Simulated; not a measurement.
# Cl2F2Mn2, a composed functional: a self-consistent calculation at fixed positions

Program: an electronic-structure code (development build), plane waves with its own PAW datasets. The cell is a known structure type with other elements put in, at an estimated volume. It was generated, and needn't be a real material.

## Input

Lengths are in Å, energies in eV and positions fractional. Keys for the starting density, mixing and convergence are left out.

```yaml
crystal:
  lattice:
    - [3.88613246, 0.0, 0.0]
    - [0.0, 3.88613246, 0.0]
    - [0.0, 0.0, 6.37861523]
  atoms:
    - { symbol: Cl, position: [0.25, 0.25, 0.6491], spin: 0.0 }
    - { symbol: Cl, position: [0.75, 0.75, 0.3509], spin: 0.0 }
    - { symbol: F, position: [0.75, 0.25, 0.0], spin: 0.0 }
    - { symbol: F, position: [0.25, 0.75, 0.0], spin: 0.0 }
    - { symbol: Mn, position: [0.25, 0.25, 0.20445], spin: 4.5 }
    - { symbol: Mn, position: [0.75, 0.75, 0.79555], spin: -4.5 }
kpoints:
  mp_grid: { grid: [3, 3, 2], shift: [0, 0, 0] }
magnetization:
  spin_polarized: true
scf:
  occupations: { method: fermi_dirac }
hamiltonian:
  pseudopotentials: { kind: paw }
  xc: { preset: r2scan0, exx: 0.319 }
basis:
  ecutwfc: 500
```

## Result

The hybrid ran on the mesh above. Its free energy and density were then corrected to a 5×5×3 mesh, by adding the change that an r2SCAN run showed between the two meshes.

- Free energy: -11598.0954 eV per cell, -1933.0159 eV per atom (its zero depends on the PAW datasets)
- Valence electrons: 58
- k-points at the start of the run: 6
- Spin: collinear
- Total spin moment of the cell: about 0.0 μB

Electrons near each atom are the smooth valence density's integral over a sphere (radii in Å: Cl 1.28, F 0.96, Mn 1.40). The spheres may overlap, only waves up to 11 Å⁻¹ are summed, and the values aren't ionic charges. The spin moments are the program's own, from other spheres that don't overlap.

| Atom | Electrons | Spin moment, μB |
|---|---|---|
| Cl 1 | 6.27 | -0.02 |
| Cl 2 | 6.27 | 0.02 |
| F 3 | 6.76 | 0.00 |
| F 4 | 6.76 | 0.00 |
| Mn 5 | 13.46 | 4.52 |
| Mn 6 | 13.46 | -4.52 |

Long-wave Fourier components of the smooth valence density, as its integral over the cell times exp(-iG·r), in electrons:

| h k l | d, Å | Re | Im |
|---|---|---|---|
| 0 0 1 | 6.379 | 13.8 | 0.00 |
| 0 1 1 | 3.319 | -14.2 | 0.00 |
| 0 1 -1 | 3.319 | 14.2 | 0.00 |
| 1 0 1 | 3.319 | -14.2 | 0.00 |
| 1 0 -1 | 3.319 | 14.2 | 0.00 |
| 0 0 2 | 3.189 | -8.63 | 0.00 |
| 1 1 0 | 2.748 | -15.1 | 0.00 |
| 1 -1 0 | 2.748 | 15.1 | 0.00 |
| 1 1 1 | 2.524 | 7.86 | 0.00 |
| 1 1 -1 | 2.524 | 7.86 | 0.00 |
| 1 -1 1 | 2.524 | -7.86 | 0.00 |
| 1 -1 -1 | 2.524 | -7.86 | 0.00 |
| 0 1 2 | 2.465 | -14.6 | 0.00 |
| 0 1 -2 | 2.465 | 14.6 | 0.00 |

This state isn't known to be the ground state.
